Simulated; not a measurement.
# Pd4Ge4Eu4, r2SCAN: a self-consistent calculation at fixed positions

Program: an electronic-structure code (development build), plane waves with its own PAW datasets. The cell is a known structure type with other elements put in, at an estimated volume. It was generated, and needn't be a real material.

## Input

Lengths are in Å, energies in eV and positions fractional. Keys for the starting density, mixing and convergence are left out.

```yaml
crystal:
  lattice:
    - [7.205812, 0.0, 0.0]
    - [0.0, 4.303819, 0.0]
    - [0.0, 0.0, 8.222955]
  atoms:
    - { symbol: Pd, position: [0.1417, 0.25, 0.0623] }
    - { symbol: Pd, position: [0.3583, 0.75, 0.5623] }
    - { symbol: Pd, position: [0.6417, 0.25, 0.4377] }
    - { symbol: Pd, position: [0.8583, 0.75, 0.9377] }
    - { symbol: Ge, position: [0.2717, 0.25, 0.3741] }
    - { symbol: Ge, position: [0.2283, 0.75, 0.8741] }
    - { symbol: Ge, position: [0.7717, 0.25, 0.1259] }
    - { symbol: Ge, position: [0.7283, 0.75, 0.6259] }
    - { symbol: Eu, position: [0.0348, 0.25, 0.6771] }
    - { symbol: Eu, position: [0.4652, 0.75, 0.1771] }
    - { symbol: Eu, position: [0.5348, 0.25, 0.8229] }
    - { symbol: Eu, position: [0.9652, 0.75, 0.3229] }
kpoints:
  mp_grid: { grid: [3, 4, 3], shift: [0.0, 0.5, 0.5] }
magnetization:
  spin_polarized: false
scf:
  occupations: { method: methfessel_paxton, width: 0.023 }
hamiltonian:
  pseudopotentials: { kind: paw }
  xc: r2scan
basis:
  ecutwfc: 500
```

## Result

- Free energy: -80255.7139 eV per cell, -6687.9762 eV per atom (its zero depends on the PAW datasets)
- Energy extrapolated to zero smearing: -80255.7141 eV per cell
- Valence electrons: 196
- k-points at the start of the run: 8
- Spin: not polarised

Electrons near each atom are the smooth valence density's integral over a sphere (radii in Å: Pd 1.40, Ge 1.40, Eu 1.40). The spheres may overlap, only waves up to 11 Å⁻¹ are summed, and the values aren't ionic charges.

| Atom | Electrons |
|---|---|
| Pd 1 | 17.23 |
| Pd 2 | 17.23 |
| Pd 3 | 17.23 |
| Pd 4 | 17.23 |
| Ge 5 | 13.05 |
| Ge 6 | 13.05 |
| Ge 7 | 13.05 |
| Ge 8 | 13.05 |
| Eu 9 | 14.70 |
| Eu 10 | 14.70 |
| Eu 11 | 14.70 |
| Eu 12 | 14.70 |

Long-wave Fourier components of the smooth valence density, as its integral over the cell times exp(-iG·r), in electrons:

| h k l | d, Å | Re | Im |
|---|---|---|---|
| 1 0 1 | 5.419 | 17.3 | 0.00 |
| 1 0 -1 | 5.419 | 17.3 | 0.00 |
| 0 0 2 | 4.112 | 10.4 | 0.00 |
| 0 1 1 | 3.813 | -10.9 | 0.00 |
| 0 1 -1 | 3.813 | 10.9 | 0.00 |
| 2 0 0 | 3.603 | -12.1 | 0.00 |
| 1 0 2 | 3.571 | 5.68 | 0.00 |
| 1 0 -2 | 3.571 | -5.68 | 0.00 |
| 1 1 1 | 3.370 | -3.71 | 0.00 |
| 1 1 -1 | 3.370 | -3.71 | 0.00 |
| 1 -1 1 | 3.370 | 3.71 | 0.00 |
| 1 -1 -1 | 3.370 | 3.71 | 0.00 |
| 2 0 1 | 3.300 | 4.92 | 0.00 |
| 2 0 -1 | 3.300 | -4.92 | 0.00 |

This state isn't known to be the ground state.
